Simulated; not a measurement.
# Si4Y4H2S4Sb2, r2SCAN: a self-consistent calculation at fixed positions

Program: an electronic-structure code (development build), plane waves with its own PAW datasets. The cell is a stack of two films. It was generated, and needn't be a real material.

## Input

Lengths are in Å, energies in eV and positions fractional. Keys for the starting density, mixing and convergence are left out.

```yaml
crystal:
  lattice:
    - [5.586989, -0.082481, -0.133742]
    - [0.079052, -5.570575, 0.015755]
    - [-0.266803, -0.031258, 11.162157]
  atoms:
    - { symbol: Si, position: [0.406332, 0.337584, 0.271916] }
    - { symbol: Si, position: [0.28721, 0.860407, 0.426297] }
    - { symbol: Si, position: [0.956545, 0.639288, 0.204712] }
    - { symbol: Si, position: [0.745306, 0.170697, 0.053439] }
    - { symbol: "Y", position: [0.830693, 0.566638, 0.425405] }
    - { symbol: "Y", position: [0.954525, 0.183302, 0.284818] }
    - { symbol: "Y", position: [0.261228, 0.344082, 0.069835] }
    - { symbol: "Y", position: [0.486023, 0.915389, 0.222982] }
    - { symbol: H, position: [0.525664, 0.53391, 0.876449] }
    - { symbol: H, position: [0.521412, 0.036666, 0.619198] }
    - { symbol: S, position: [0.023716, 0.538789, 0.870733] }
    - { symbol: S, position: [0.963641, 0.090779, 0.610233] }
    - { symbol: Sb, position: [0.019505, 0.431425, 0.613593] }
    - { symbol: Sb, position: [0.02338, 0.022907, 0.87945] }
    - { symbol: S, position: [0.498586, 0.508867, 0.626674] }
    - { symbol: S, position: [0.563696, 0.020237, 0.889686] }
kpoints:
  mp_grid: { grid: [3, 3, 2], shift: [0.0, 0.5, 0.0] }
magnetization:
  spin_polarized: false
scf:
  occupations: { method: gaussian, width: 0.0849 }
  lower_state_search: "off"
hamiltonian:
  pseudopotentials: { kind: paw }
  xc: r2scan
basis:
  ecutwfc: 500
```

## Result

- Free energy: -34637.3006 eV per cell, -2164.8313 eV per atom (its zero depends on the PAW datasets)
- Energy extrapolated to zero smearing: -34637.2839 eV per cell
- Valence electrons: 116
- k-points at the start of the run: 10
- Spin: not polarised

Electrons near each atom are the smooth valence density's integral over a sphere (radii in Å: Si 1.40, Y 1.40, H 0.66, S 1.32, Sb 1.40). The spheres may overlap, only waves up to 11 Å⁻¹ are summed, and the values aren't ionic charges.

| Atom | Electrons |
|---|---|
| Si 1 | 3.59 |
| Si 2 | 2.98 |
| Si 3 | 3.29 |
| Si 4 | 3.41 |
| Y 5 | 9.25 |
| Y 6 | 9.19 |
| Y 7 | 9.18 |
| Y 8 | 9.21 |
| H 9 | 0.45 |
| H 10 | 0.45 |
| S 11 | 5.20 |
| S 12 | 5.77 |
| Sb 13 | 13.78 |
| Sb 14 | 13.02 |
| S 15 | 5.09 |
| S 16 | 5.26 |

Long-wave Fourier components of the smooth valence density, as its integral over the cell times exp(-iG·r), in electrons:

| h k l | d, Å | Re | Im |
|---|---|---|---|
| 0 0 1 | 11.152 | -0.18 | -3.21 |
| 1 0 0 | 5.580 | 25.8 | -1.06 |
| 0 0 2 | 5.576 | -2.84 | 0.90 |
| 0 1 0 | 5.569 | -1.76 | -16.4 |
| 1 0 -1 | 5.089 | -7.06 | -22.9 |
| 0 1 1 | 4.995 | 19.1 | -8.13 |
| 0 1 -1 | 4.969 | 17.8 | -1.61 |
| 1 0 1 | 4.897 | -5.02 | 4.47 |
| 1 0 -2 | 4.043 | 11.7 | -7.66 |
| 1 1 0 | 4.001 | -10.6 | -11.0 |
| 0 1 2 | 3.954 | -19.6 | 16.1 |
| 0 1 -2 | 3.927 | -0.65 | -17.9 |
| 1 -1 0 | 3.886 | -1.65 | 12.6 |
| 1 0 2 | 3.853 | -3.71 | 5.89 |

This state isn't known to be the ground state.
